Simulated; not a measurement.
# Ga2SiBi3Ho3, PBE: a self-consistent calculation at fixed positions

Program: an electronic-structure code (development build), plane waves with its own PAW datasets. The cell is a known structure type with other elements put in, then strained and with its atoms displaced. It was generated, and needn't be a real material.

## Input

Lengths are in Å, energies in eV and positions fractional. Keys for the starting density, mixing and convergence are left out.

```yaml
crystal:
  lattice:
    - [3.862054, 6.720578, -0.025152]
    - [-3.909517, 6.747981, 0.021857]
    - [-0.028697, -0.001161, 4.691437]
  atoms:
    - { symbol: Ga, position: [0.327963, 0.348022, 0.983276] }
    - { symbol: Ga, position: [0.6482, 0.66503, 0.015219] }
    - { symbol: Si, position: [0.999554, 0.006262, 0.500079] }
    - { symbol: Bi, position: [0.23541, 0.768555, 0.020285] }
    - { symbol: Bi, position: [0.756847, 0.99789, 0.015161] }
    - { symbol: Bi, position: [0.004895, 0.237374, 0.983933] }
    - { symbol: Ho, position: [0.582542, 0.423361, 0.500578] }
    - { symbol: Ho, position: [0.429143, 0.006238, 0.501041] }
    - { symbol: Ho, position: [0.003082, 0.572602, 0.487181] }
kpoints:
  mp_grid: { grid: [3, 3, 4], shift: [0.5, 0.5, 0.0] }
magnetization:
  spin_polarized: false
scf:
  occupations: { method: fermi_dirac }
  lower_state_search: "off"
hamiltonian:
  pseudopotentials: { kind: paw }
  xc: pbe
basis:
  ecutwfc: 420
```

## Result

- Free energy: -79345.1963 eV per cell, -8816.1329 eV per atom (its zero depends on the PAW datasets)
- Energy extrapolated to zero smearing: -79344.1099 eV per cell
- Valence electrons: 138
- k-points at the start of the run: 19
- Spin: not polarised

Electrons near each atom are the smooth valence density's integral over a sphere (radii in Å: Ga 1.40, Si 1.40, Bi 1.40, Ho 1.40). The spheres may overlap, only waves up to 11 Å⁻¹ are summed, and the values aren't ionic charges.

| Atom | Electrons |
|---|---|
| Ga 1 | 11.92 |
| Ga 2 | 11.93 |
| Si 3 | 3.08 |
| Bi 4 | 12.90 |
| Bi 5 | 12.89 |
| Bi 6 | 12.90 |
| Ho 7 | 18.87 |
| Ho 8 | 18.86 |
| Ho 9 | 18.86 |

Long-wave Fourier components of the smooth valence density, as its integral over the cell times exp(-iG·r), in electrons:

| h k l | d, Å | Re | Im |
|---|---|---|---|
| 0 1 0 | 6.752 | -9.16 | -0.64 |
| 1 1 0 | 6.734 | -8.13 | -0.28 |
| 1 0 0 | 6.710 | -9.49 | -0.43 |
| 0 0 1 | 4.691 | 1.90 | -2.46 |
| 1 2 0 | 3.899 | -5.45 | -6.71 |
| 1 -1 0 | 3.885 | -5.33 | -6.91 |
| 2 1 0 | 3.876 | -3.61 | 10.5 |
| 0 1 1 | 3.871 | 15.7 | 1.66 |
| 1 0 -1 | 3.864 | 9.14 | -1.29 |
| 1 1 -1 | 3.850 | 12.2 | -0.59 |
| 1 1 1 | 3.848 | 13.5 | -1.09 |
| 0 1 -1 | 3.834 | 6.53 | 1.53 |
| 1 0 1 | 3.825 | 12.0 | -2.24 |
| 0 2 0 | 3.376 | 16.8 | 0.72 |

This state isn't known to be the ground state.
